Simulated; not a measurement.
# CeCuGa3, r2SCAN +U: a self-consistent calculation at fixed positions

Program: an electronic-structure code (development build), plane waves with its own PAW datasets. The cell is a slab in vacuum. It was generated, and needn't be a real material.

## Input

Lengths are in Å, energies in eV and positions fractional. Keys for the starting density, mixing and convergence are left out.

```yaml
crystal:
  lattice:
    - [5.975372, 0.0, 0.0]
    - [1.607267, -3.942233, 0.0]
    - [0.0, 0.0, 12.652673]
  atoms:
    - { symbol: Ce, position: [0.783997, 0.065878, 0.031043], spin: 1.0 }
    - { symbol: Cu, position: [0.118583, 0.478637, 0.160963], spin: 1.0 }
    - { symbol: Ga, position: [0.464811, 0.200817, 0.269001] }
    - { symbol: Ga, position: [0.280578, 0.856005, 0.111035] }
    - { symbol: Ga, position: [0.695919, 0.68572, 0.239887] }
kpoints:
  mp_grid: { grid: [3, 5, 1], shift: [0.5, 0.0, 0.0] }
magnetization:
  spin_polarized: true
scf:
  occupations: { method: fermi_dirac }
hamiltonian:
  pseudopotentials: { kind: paw }
  xc: r2scan
  hubbard:
    projectors: all-electron-ortho-atomic
    sites:
      - { species: Ce, l: f, u_eff: 4.51 }
      - { species: Cu, l: d, u_eff: 1.33 }
basis:
  ecutwfc: 500
```

## Result

- Free energy: -24588.6945 eV per cell, -4917.7389 eV per atom (its zero depends on the PAW datasets)
- Energy extrapolated to zero smearing: -24588.6318 eV per cell
- Valence electrons: 70
- k-points at the start of the run: 8
- Spin: collinear
- Total spin moment of the cell: about 2.1 μB

Electrons near each atom are the smooth valence density's integral over a sphere (radii in Å: Ce 1.40, Cu 1.40, Ga 1.40). The spheres may overlap, only waves up to 11 Å⁻¹ are summed, and the values aren't ionic charges. The spin moments are the program's own, from other spheres that don't overlap.

| Atom | Electrons | Spin moment, μB |
|---|---|---|
| Ce 1 | 9.21 | 1.20 |
| Cu 2 | 18.69 | 0.02 |
| Ga 3 | 12.09 | 0.03 |
| Ga 4 | 12.07 | 0.01 |
| Ga 5 | 12.14 | 0.00 |

Long-wave Fourier components of the smooth valence density, as its integral over the cell times exp(-iG·r), in electrons:

| h k l | d, Å | Re | Im |
|---|---|---|---|
| 0 0 1 | 12.653 | 29.9 | -51.5 |
| 0 0 2 | 6.326 | -20.2 | -30.1 |
| 1 0 0 | 5.533 | -2.51 | -6.52 |
| 1 0 1 | 5.070 | 0.62 | -1.16 |
| 1 0 -1 | 5.070 | 15.0 | -10.8 |
| 0 0 3 | 4.218 | -14.0 | 5.21 |
| 1 0 2 | 4.165 | -6.47 | -9.87 |
| 1 0 -2 | 4.165 | 24.9 | 13.1 |
| 1 1 0 | 4.003 | -15.5 | 8.59 |
| 0 1 0 | 3.942 | -4.61 | 3.20 |
| 1 1 1 | 3.817 | 7.56 | 21.0 |
| 1 1 -1 | 3.817 | -3.89 | -16.3 |
| 0 1 1 | 3.764 | 3.87 | 13.4 |
| 0 1 -1 | 3.764 | -1.35 | -4.69 |

This state isn't known to be the ground state. An open f shell has many self-consistent states, and a run often ends in a higher one.
